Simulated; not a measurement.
# Tm2Pt4, a composed functional: a self-consistent calculation at fixed positions

Program: an electronic-structure code (development build), plane waves with its own PAW datasets. The cell is strained, with displaced atoms. It was generated, and needn't be a real material.

## Input

Lengths are in Å, energies in eV and positions fractional. Keys for the starting density, mixing and convergence are left out.

```yaml
crystal:
  lattice:
    - [-0.029398, 3.575908, 3.449502]
    - [3.819009, -0.125059, 3.545162]
    - [3.690865, 3.543425, 0.003085]
  atoms:
    - { symbol: Tm, position: [0.008116, 0.037432, 0.025037] }
    - { symbol: Tm, position: [0.275945, 0.237889, 0.249898] }
    - { symbol: Pt, position: [0.640656, 0.597187, 0.656656] }
    - { symbol: Pt, position: [0.108541, 0.689366, 0.561396] }
    - { symbol: Pt, position: [0.600407, 0.645584, 0.133442] }
    - { symbol: Pt, position: [0.598605, 0.15425, 0.600935] }
kpoints:
  mp_grid: { grid: [4, 4, 4], shift: [0.5, 0.5, 0.0] }
magnetization:
  spin_polarized: false
scf:
  occupations: { method: fermi_dirac }
  lower_state_search: "off"
hamiltonian:
  pseudopotentials: { kind: paw }
  xc: { exchange: { pbe: 0.49, rpbe: 0.51 }, correlation: pbesol }
basis:
  ecutwfc: 420
```

## Result

- Free energy: -76045.8577 eV per cell, -12674.3096 eV per atom (its zero depends on the PAW datasets)
- Energy extrapolated to zero smearing: -76045.4950 eV per cell
- Valence electrons: 118
- k-points at the start of the run: 32
- Spin: not polarised

Electrons near each atom are the smooth valence density's integral over a sphere (radii in Å: Tm 1.40, Pt 1.40). The spheres may overlap, only waves up to 11 Å⁻¹ are summed, and the values aren't ionic charges.

| Atom | Electrons |
|---|---|
| Tm 1 | 21.31 |
| Tm 2 | 21.25 |
| Pt 3 | 17.58 |
| Pt 4 | 17.71 |
| Pt 5 | 17.63 |
| Pt 6 | 17.53 |

Long-wave Fourier components of the smooth valence density, as its integral over the cell times exp(-iG·r), in electrons:

| h k l | d, Å | Re | Im |
|---|---|---|---|
| 0 1 0 | 4.317 | 2.42 | -2.53 |
| 1 0 0 | 4.165 | -4.86 | -1.17 |
| 1 1 1 | 4.126 | 2.15 | -12.0 |
| 0 0 1 | 4.126 | -3.87 | -6.89 |
| 0 1 1 | 3.766 | 1.09 | -8.39 |
| 1 0 1 | 3.619 | -7.30 | -1.25 |
| 1 1 0 | 3.494 | 4.53 | -3.89 |
| 1 -1 0 | 2.666 | 29.6 | -8.76 |
| 1 2 1 | 2.596 | 25.0 | -13.6 |
| 1 1 2 | 2.556 | 24.8 | 1.35 |
| 0 1 -1 | 2.546 | 25.3 | 0.46 |
| 1 0 -1 | 2.528 | 28.4 | 1.04 |
| 2 1 1 | 2.483 | 25.6 | -6.18 |
| 0 2 1 | 2.297 | 20.4 | 15.3 |

This state isn't known to be the ground state.
